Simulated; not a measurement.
# VSe6Cs2Tl, r2SCANh: a self-consistent calculation at fixed positions

Program: an electronic-structure code (development build), plane waves with its own PAW datasets. The cell is a known structure type with other elements put in, at an estimated volume. It was generated, and needn't be a real material.

## Input

Lengths are in Å, energies in eV and positions fractional. Keys for the starting density, mixing and convergence are left out.

```yaml
crystal:
  lattice:
    - [0.0, 5.218833, 5.218833]
    - [5.218833, 0.0, 5.218833]
    - [5.218833, 5.218833, 0.0]
  atoms:
    - { symbol: V, position: [0.0, 0.0, 0.0] }
    - { symbol: Se, position: [0.79, 0.21, 0.21] }
    - { symbol: Se, position: [0.21, 0.79, 0.21] }
    - { symbol: Se, position: [0.21, 0.79, 0.79] }
    - { symbol: Se, position: [0.79, 0.21, 0.79] }
    - { symbol: Se, position: [0.21, 0.21, 0.79] }
    - { symbol: Se, position: [0.79, 0.79, 0.21] }
    - { symbol: Cs, position: [0.25, 0.25, 0.25] }
    - { symbol: Cs, position: [0.75, 0.75, 0.75] }
    - { symbol: Tl, position: [0.5, 0.5, 0.5] }
kpoints:
  mp_grid: { grid: [2, 2, 2], shift: [0, 0, 0] }
magnetization:
  spin_polarized: false
scf:
  occupations: { method: fermi_dirac }
hamiltonian:
  pseudopotentials: { kind: paw }
  xc: r2scanh
basis:
  ecutwfc: 500
```

## Result

The hybrid ran on the mesh above. Its free energy and density were then corrected to a 3×3×3 mesh, by adding the change that an r2SCAN run showed between the two meshes.

- Free energy: -58614.5505 eV per cell, -5861.4550 eV per atom (its zero depends on the PAW datasets)
- Valence electrons: 140
- k-points at the start of the run: 3
- Spin: not polarised

Electrons near each atom are the smooth valence density's integral over a sphere (radii in Å: V 1.40, Se 1.40, Cs 1.40, Tl 1.40). The spheres may overlap, only waves up to 11 Å⁻¹ are summed, and the values aren't ionic charges.

| Atom | Electrons |
|---|---|
| V 1 | 13.73 |
| Se 2 | 15.15 |
| Se 3 | 15.15 |
| Se 4 | 15.15 |
| Se 5 | 15.15 |
| Se 6 | 15.15 |
| Se 7 | 15.15 |
| Cs 8 | 6.74 |
| Cs 9 | 6.74 |
| Tl 10 | 11.14 |

Long-wave Fourier components of the smooth valence density, as its integral over the cell times exp(-iG·r), in electrons:

| h k l | d, Å | Re | Im |
|---|---|---|---|
| 0 0 1 | 6.026 | 22.0 | 0.00 |
| 0 1 0 | 6.026 | 22.0 | 0.00 |
| 1 0 0 | 6.026 | 22.0 | 0.00 |
| 1 1 1 | 6.026 | 22.0 | 0.00 |
| 0 1 1 | 5.219 | 40.4 | 0.00 |
| 1 0 1 | 5.219 | 40.4 | 0.00 |
| 1 1 0 | 5.219 | 40.4 | 0.00 |
| 0 1 -1 | 3.690 | 7.71 | 0.00 |
| 1 0 -1 | 3.690 | 7.71 | 0.00 |
| 1 1 2 | 3.690 | 7.71 | 0.00 |
| 1 2 1 | 3.690 | 7.71 | 0.00 |
| 1 -1 0 | 3.690 | 7.71 | 0.00 |
| 2 1 1 | 3.690 | 7.71 | 0.00 |
| 0 1 2 | 3.147 | -2.90 | 0.00 |

This state isn't known to be the ground state.
